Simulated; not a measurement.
# Nd2Pd2Pr2O6, a composed functional: a self-consistent calculation at fixed positions

Program: an electronic-structure code (development build), plane waves with its own PAW datasets. The cell is a known structure type with other elements put in, at an estimated volume. It was generated, and needn't be a real material.

## Input

Lengths are in Å, energies in eV and positions fractional. Keys for the starting density, mixing and convergence are left out.

```yaml
crystal:
  lattice:
    - [0.0, 3.803499, 0.0]
    - [6.342957, -1.901749, 0.0]
    - [1.801581, 0.0, -6.875046]
  atoms:
    - { symbol: Nd, position: [0.65042, 0.30084, 0.92179] }
    - { symbol: Nd, position: [0.34958, 0.69916, 0.07821] }
    - { symbol: Pd, position: [0.00683, 0.01366, 0.22095] }
    - { symbol: Pd, position: [0.99317, 0.98634, 0.77905] }
    - { symbol: Pr, position: [0.35682, 0.71364, 0.5643] }
    - { symbol: Pr, position: [0.64318, 0.28636, 0.4357] }
    - { symbol: O, position: [0.8305, 0.661, 0.8701] }
    - { symbol: O, position: [0.1695, 0.339, 0.1299] }
    - { symbol: O, position: [0.4943, 0.9886, 0.804] }
    - { symbol: O, position: [0.5057, 0.0114, 0.196] }
    - { symbol: O, position: [0.1525, 0.305, 0.7239] }
    - { symbol: O, position: [0.8475, 0.695, 0.2761] }
kpoints:
  mp_grid: { grid: [5, 3, 3], shift: [0.0, 0.5, 0.0] }
magnetization:
  spin_polarized: false
scf:
  occupations: { method: cold, width: 0.0559 }
  lower_state_search: "off"
hamiltonian:
  pseudopotentials: { kind: paw }
  xc: { exchange: b88, correlation: lyp }
basis:
  ecutwfc: 420
```

## Result

- Free energy: -46004.8602 eV per cell, -3833.7383 eV per atom (its zero depends on the PAW datasets)
- Energy extrapolated to zero smearing: -46004.8620 eV per cell
- Valence electrons: 126
- k-points at the start of the run: 23
- Spin: not polarised

Electrons near each atom are the smooth valence density's integral over a sphere (radii in Å: Nd 1.40, Pd 1.40, Pr 1.40, O 0.95). The spheres may overlap, only waves up to 11 Å⁻¹ are summed, and the values aren't ionic charges.

| Atom | Electrons |
|---|---|
| Nd 1 | 11.85 |
| Nd 2 | 11.85 |
| Pd 3 | 18.18 |
| Pd 4 | 18.18 |
| Pr 5 | 10.49 |
| Pr 6 | 10.49 |
| O 7 | 5.74 |
| O 8 | 5.74 |
| O 9 | 5.87 |
| O 10 | 5.87 |
| O 11 | 5.73 |
| O 12 | 5.73 |

Long-wave Fourier components of the smooth valence density, as its integral over the cell times exp(-iG·r), in electrons:

| h k l | d, Å | Re | Im |
|---|---|---|---|
| 0 0 1 | 6.875 | 16.7 | 0.00 |
| 0 1 0 | 6.136 | 21.5 | 0.00 |
| 0 1 1 | 5.293 | 6.19 | 0.00 |
| 0 1 -1 | 4.091 | 1.44 | 0.00 |
| 1 0 0 | 3.633 | 8.68 | 0.00 |
| 1 -1 0 | 3.633 | 8.68 | 0.00 |
| 0 0 2 | 3.438 | -23.0 | 0.00 |
| 0 1 2 | 3.387 | -23.0 | 0.00 |
| 1 0 1 | 3.317 | 2.35 | 0.00 |
| 1 -1 -1 | 3.317 | 2.35 | 0.00 |
| 1 0 -1 | 3.117 | 3.94 | 0.00 |
| 1 -1 1 | 3.117 | 3.94 | 0.00 |
| 0 2 1 | 3.110 | -1.32 | 0.00 |
| 0 2 0 | 3.068 | 0.17 | 0.00 |

This state isn't known to be the ground state.
